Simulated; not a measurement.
# Mg4Zn8, PBEsol: a self-consistent calculation at fixed positions

Program: an electronic-structure code (development build), plane waves with its own PAW datasets. The cell is a known structure type with other elements put in, at an estimated volume, with no exact symmetry. It was generated, and needn't be a real material.

## Input

Lengths are in Å, energies in eV and positions fractional. Keys for the starting density, mixing and convergence are left out.

```yaml
crystal:
  lattice:
    - [2.53167485, 4.39463385, 0.00873771]
    - [-2.58736052, 4.42678368, 0.0227286]
    - [-0.02303689, 0.02991368, 8.3528618]
  atoms:
    - { symbol: Mg, position: [0.338003, 0.359616, 0.07778] }
    - { symbol: Mg, position: [0.64967, 0.671175, 0.562173] }
    - { symbol: Mg, position: [0.303459, 0.33832, 0.459471] }
    - { symbol: Mg, position: [0.678806, 0.658031, 0.95977] }
    - { symbol: Zn, position: [0.950069, 0.975102, 0.039247] }
    - { symbol: Zn, position: [0.988303, 0.016686, 0.504986] }
    - { symbol: Zn, position: [0.272018, 0.867747, 0.256859] }
    - { symbol: Zn, position: [0.179123, 0.158019, 0.747255] }
    - { symbol: Zn, position: [0.842069, 0.314412, 0.268412] }
    - { symbol: Zn, position: [0.663685, 0.166243, 0.772058] }
    - { symbol: Zn, position: [0.833377, 0.862766, 0.271265] }
    - { symbol: Zn, position: [0.172227, 0.670866, 0.734725] }
kpoints:
  mp_grid: { grid: [4, 4, 2], shift: [0.5, 0.5, 0.0] }
magnetization:
  spin_polarized: false
scf:
  occupations: { method: fermi_dirac, width: 0.011 }
  lower_state_search: "off"
hamiltonian:
  pseudopotentials: { kind: paw }
  xc: pbesol
basis:
  ecutwfc: 420
```

## Result

- Free energy: -33895.1116 eV per cell, -2824.5926 eV per atom (its zero depends on the PAW datasets)
- Energy extrapolated to zero smearing: -33895.1111 eV per cell
- Valence electrons: 136
- k-points at the start of the run: 16
- Spin: not polarised

Electrons near each atom are the smooth valence density's integral over a sphere (radii in Å: Mg 1.40, Zn 1.40). The spheres may overlap, only waves up to 11 Å⁻¹ are summed, and the values aren't ionic charges.

| Atom | Electrons |
|---|---|
| Mg 1 | 8.94 |
| Mg 2 | 8.95 |
| Mg 3 | 8.99 |
| Mg 4 | 8.96 |
| Zn 5 | 11.71 |
| Zn 6 | 11.70 |
| Zn 7 | 11.71 |
| Zn 8 | 11.48 |
| Zn 9 | 11.68 |
| Zn 10 | 11.48 |
| Zn 11 | 11.83 |
| Zn 12 | 11.51 |

Long-wave Fourier components of the smooth valence density, as its integral over the cell times exp(-iG·r), in electrons:

| h k l | d, Å | Re | Im |
|---|---|---|---|
| 0 0 1 | 8.353 | -3.77 | -3.24 |
| 0 1 0 | 4.452 | 17.0 | -1.15 |
| 1 1 0 | 4.410 | 17.0 | 5.94 |
| 1 0 0 | 4.403 | 17.0 | 0.96 |
| 0 0 2 | 4.176 | -14.9 | -3.66 |
| 0 1 1 | 3.942 | 3.83 | -3.09 |
| 0 1 -1 | 3.915 | -6.03 | 6.04 |
| 1 1 1 | 3.912 | -3.66 | 0.76 |
| 1 0 -1 | 3.897 | -10.4 | 11.8 |
| 1 0 1 | 3.893 | 3.86 | -1.97 |
| 1 1 -1 | 3.889 | 4.10 | 10.8 |
| 0 1 2 | 3.058 | -5.06 | 4.48 |
| 1 1 2 | 3.043 | -4.55 | -2.20 |
| 0 1 -2 | 3.033 | -11.6 | 2.69 |

This state isn't known to be the ground state.
